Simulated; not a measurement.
# Co2P4, PBE: a self-consistent calculation at fixed positions

Program: an electronic-structure code (development build), plane waves with its own PAW datasets. The cell is a known structure type with other elements put in, then strained and with its atoms displaced. It was generated, and needn't be a real material.

## Input

Lengths are in Å, energies in eV and positions fractional. Keys for the starting density, mixing and convergence are left out.

```yaml
crystal:
  lattice:
    - [5.075987, 0.045161, 0.003021]
    - [0.051447, 5.778024, 0.022579]
    - [0.001652, 0.010839, 2.779719]
  atoms:
    - { symbol: Co, position: [0.935845, 0.003305, 0.013914] }
    - { symbol: Co, position: [0.461566, 0.464598, 0.496088] }
    - { symbol: P, position: [0.106695, 0.384168, 0.989347] }
    - { symbol: P, position: [0.815487, 0.629395, 0.962471] }
    - { symbol: P, position: [0.675669, 0.125611, 0.582086] }
    - { symbol: P, position: [0.36065, 0.873807, 0.513928] }
kpoints:
  mp_grid: { grid: [4, 3, 6], shift: [0.0, 0.5, 0.5] }
magnetization:
  spin_polarized: false
scf:
  occupations: { method: methfessel_paxton, width: 0.052 }
  lower_state_search: "off"
hamiltonian:
  pseudopotentials: { kind: paw }
  xc: pbe
basis:
  ecutwfc: 420
```

## Result

- Free energy: -13276.0337 eV per cell, -2212.6723 eV per atom (its zero depends on the PAW datasets)
- Energy extrapolated to zero smearing: -13276.0335 eV per cell
- Valence electrons: 54
- k-points at the start of the run: 36
- Spin: not polarised

Electrons near each atom are the smooth valence density's integral over a sphere (radii in Å: Co 1.39, P 1.39). The spheres may overlap, only waves up to 11 Å⁻¹ are summed, and the values aren't ionic charges.

| Atom | Electrons |
|---|---|
| Co 1 | 17.54 |
| Co 2 | 17.07 |
| P 3 | 4.93 |
| P 4 | 4.90 |
| P 5 | 5.57 |
| P 6 | 4.53 |

Long-wave Fourier components of the smooth valence density, as its integral over the cell times exp(-iG·r), in electrons:

| h k l | d, Å | Re | Im |
|---|---|---|---|
| 0 1 0 | 5.777 | 0.31 | -3.53 |
| 1 0 0 | 5.075 | -0.47 | 3.80 |
| 1 1 0 | 3.847 | 21.6 | 10.4 |
| 1 -1 0 | 3.780 | 22.2 | 6.81 |
| 0 2 0 | 2.889 | 23.6 | 4.74 |
| 0 0 1 | 2.780 | 0.12 | -0.03 |
| 2 0 0 | 2.538 | 16.6 | 13.6 |
| 1 2 0 | 2.530 | 5.42 | -3.08 |
| 0 1 1 | 2.513 | 19.6 | 1.75 |
| 0 1 -1 | 2.497 | 19.3 | 2.71 |
| 1 -2 0 | 2.491 | -4.02 | 6.98 |
| 1 0 1 | 2.439 | 23.0 | 6.57 |
| 1 0 -1 | 2.437 | 23.4 | 8.06 |
| 2 1 0 | 2.339 | -2.88 | 0.69 |

This state isn't known to be the ground state.
